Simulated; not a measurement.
# Sm4Se4Cl4, PBE: a self-consistent calculation at fixed positions

Program: an electronic-structure code (development build), plane waves with its own PAW datasets. The cell is a known structure type with other elements put in, at an estimated volume. It was generated, and needn't be a real material.

## Input

Lengths are in Å, energies in eV and positions fractional. Keys for the starting density, mixing and convergence are left out.

```yaml
crystal:
  lattice:
    - [2.19708131, 3.80545875, 0.0]
    - [6.59124393, -3.80545875, 0.0]
    - [0.0, -2.5369688, 10.51107416]
  atoms:
    - { symbol: Sm, position: [0.07225, 0.30925, 0.1445] }
    - { symbol: Sm, position: [0.57225, 0.80925, 0.1445] }
    - { symbol: Sm, position: [0.42775, 0.19075, 0.8555] }
    - { symbol: Sm, position: [0.92775, 0.69075, 0.8555] }
    - { symbol: Se, position: [0.45255, 0.84915, 0.9051] }
    - { symbol: Se, position: [0.95255, 0.34915, 0.9051] }
    - { symbol: Se, position: [0.04745, 0.65085, 0.0949] }
    - { symbol: Se, position: [0.54745, 0.15085, 0.0949] }
    - { symbol: Cl, position: [0.17385, 0.94205, 0.3477] }
    - { symbol: Cl, position: [0.67385, 0.44205, 0.3477] }
    - { symbol: Cl, position: [0.32615, 0.55795, 0.6523] }
    - { symbol: Cl, position: [0.82615, 0.05795, 0.6523] }
kpoints:
  mp_grid: { grid: [4, 3, 2], shift: [0.0, 0.0, 0.5] }
magnetization:
  spin_polarized: true
scf:
  occupations: { method: cold, width: 0.1081 }
hamiltonian:
  pseudopotentials: { kind: paw }
  xc: pbe
total_charge: -1
basis:
  ecutwfc: 420
```

## Result

- Free energy: -59180.0694 eV per cell, -4931.6724 eV per atom (its zero depends on the PAW datasets)
- Energy extrapolated to zero smearing: -59180.0797 eV per cell
- Valence electrons: 157
- k-points at the start of the run: 12
- Spin: collinear
- Total spin moment of the cell: about 21.0 μB

Electrons near each atom are the smooth valence density's integral over a sphere (radii in Å: Sm 1.40, Se 1.40, Cl 1.28). The spheres may overlap, only waves up to 11 Å⁻¹ are summed, and the values aren't ionic charges. The spin moments are the program's own, from other spheres that don't overlap.

| Atom | Electrons | Spin moment, μB |
|---|---|---|
| Sm 1 | 14.04 | 5.24 |
| Sm 2 | 14.04 | 5.24 |
| Sm 3 | 14.04 | 5.24 |
| Sm 4 | 14.04 | 5.24 |
| Se 5 | 15.59 | -0.10 |
| Se 6 | 15.59 | -0.10 |
| Se 7 | 15.59 | -0.10 |
| Se 8 | 15.59 | -0.10 |
| Cl 9 | 6.15 | -0.06 |
| Cl 10 | 6.15 | -0.06 |
| Cl 11 | 6.15 | -0.06 |
| Cl 12 | 6.15 | -0.06 |

Long-wave Fourier components of the smooth valence density, as its integral over the cell times exp(-iG·r), in electrons:

| h k l | d, Å | Re | Im |
|---|---|---|---|
| 0 0 1 | 10.511 | 72.4 | 0.00 |
| 0 0 2 | 5.255 | 1.19 | 0.00 |
| 1 -1 -1 | 3.778 | -33.1 | 0.00 |
| 1 1 0 | 3.778 | -33.1 | 0.00 |
| 0 2 0 | 3.778 | -33.1 | 0.00 |
| 1 -1 0 | 3.699 | -34.1 | 0.00 |
| 1 1 -1 | 3.699 | -34.1 | 0.00 |
| 0 2 1 | 3.699 | -34.1 | 0.00 |
| 0 0 3 | 3.504 | -30.1 | 0.00 |
| 1 1 1 | 3.427 | -42.3 | 0.00 |
| 1 -1 -2 | 3.427 | -42.3 | 0.00 |
| 0 2 -1 | 3.427 | -42.3 | 0.00 |
| 1 1 -2 | 3.258 | -28.8 | 0.00 |
| 1 -1 1 | 3.258 | -28.8 | 0.00 |

This state isn't known to be the ground state. An open f shell has many self-consistent states, and a run often ends in a higher one.
